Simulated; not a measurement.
# K2F6RhNa, revPBE with spin-orbit coupling: a self-consistent calculation at fixed positions

Program: an electronic-structure code (development build), plane waves with its own PAW datasets. The cell is strained, with displaced atoms. It was generated, and needn't be a real material.

## Input

Lengths are in Å, energies in eV and positions fractional. Keys for the starting density, mixing and convergence are left out.

```yaml
crystal:
  lattice:
    - [-0.026105, 4.233019, 4.217898]
    - [4.263591, -0.017073, 4.208866]
    - [4.248501, 4.208896, -0.001982]
  atoms:
    - { symbol: K, position: [0.250133, 0.245865, 0.246896] }
    - { symbol: K, position: [0.739677, 0.758802, 0.743278] }
    - { symbol: F, position: [0.796334, 0.224382, 0.200107] }
    - { symbol: F, position: [0.287145, 0.77429, 0.222594] }
    - { symbol: F, position: [0.287083, 0.778254, 0.740475] }
    - { symbol: F, position: [0.749619, 0.244628, 0.746332] }
    - { symbol: F, position: [0.228958, 0.228678, 0.78058] }
    - { symbol: F, position: [0.72728, 0.747642, 0.264551] }
    - { symbol: Rh, position: [0.972734, 0.03887, 0.963477] }
    - { symbol: Na, position: [0.518082, 0.541272, 0.488255] }
kpoints:
  mp_grid: { grid: [4, 4, 4], shift: [0.0, 0.0, 0.5] }
magnetization:
  noncollinear: true
  spin_orbit: true
scf:
  occupations: { method: gaussian, width: 0.0236 }
hamiltonian:
  pseudopotentials: { kind: paw_fr }
  xc: revpbe
total_charge: -1
basis:
  ecutwfc: 420
```

## Result

- Free energy: -15836.5228 eV per cell, -1583.6523 eV per atom (its zero depends on the PAW datasets)
- Energy extrapolated to zero smearing: -15836.5213 eV per cell
- Valence electrons: 87
- k-points at the start of the run: 32
- Spin: spinor wavefunctions, with every site's spin moment under 0.01 μB

Electrons near each atom are the smooth valence density's integral over a sphere (radii in Å: K 1.40, F 0.96, Rh 1.40, Na 1.40). The spheres may overlap, only waves up to 11 Å⁻¹ are summed, and the values aren't ionic charges.

| Atom | Electrons |
|---|---|
| K 1 | 7.83 |
| K 2 | 7.84 |
| F 3 | 6.81 |
| F 4 | 6.71 |
| F 5 | 6.74 |
| F 6 | 6.82 |
| F 7 | 6.77 |
| F 8 | 6.77 |
| Rh 9 | 17.02 |
| Na 10 | 9.37 |

Long-wave Fourier components of the smooth valence density, as its integral over the cell times exp(-iG·r), in electrons:

| h k l | d, Å | Re | Im |
|---|---|---|---|
| 1 0 0 | 4.916 | 4.32 | 3.24 |
| 0 1 0 | 4.902 | 10.8 | -1.20 |
| 0 0 1 | 4.879 | 8.92 | 2.81 |
| 1 1 1 | 4.876 | 8.10 | 4.35 |
| 0 1 1 | 4.269 | 21.2 | -4.28 |
| 1 0 1 | 4.229 | 19.3 | 3.25 |
| 1 1 0 | 4.214 | 19.1 | -12.1 |
| 1 -1 0 | 3.019 | 16.0 | 9.85 |
| 1 0 -1 | 3.003 | 17.5 | -2.45 |
| 1 2 1 | 2.995 | 16.1 | -6.24 |
| 1 1 2 | 2.990 | 16.3 | 1.27 |
| 2 1 1 | 2.988 | 15.0 | -2.26 |
| 0 1 -1 | 2.983 | 15.0 | -10.2 |
| 1 -1 -1 | 2.578 | -0.51 | 2.80 |

A later search on this cell and these settings reached a state 26 meV per atom lower, so the state above isn't the ground state.
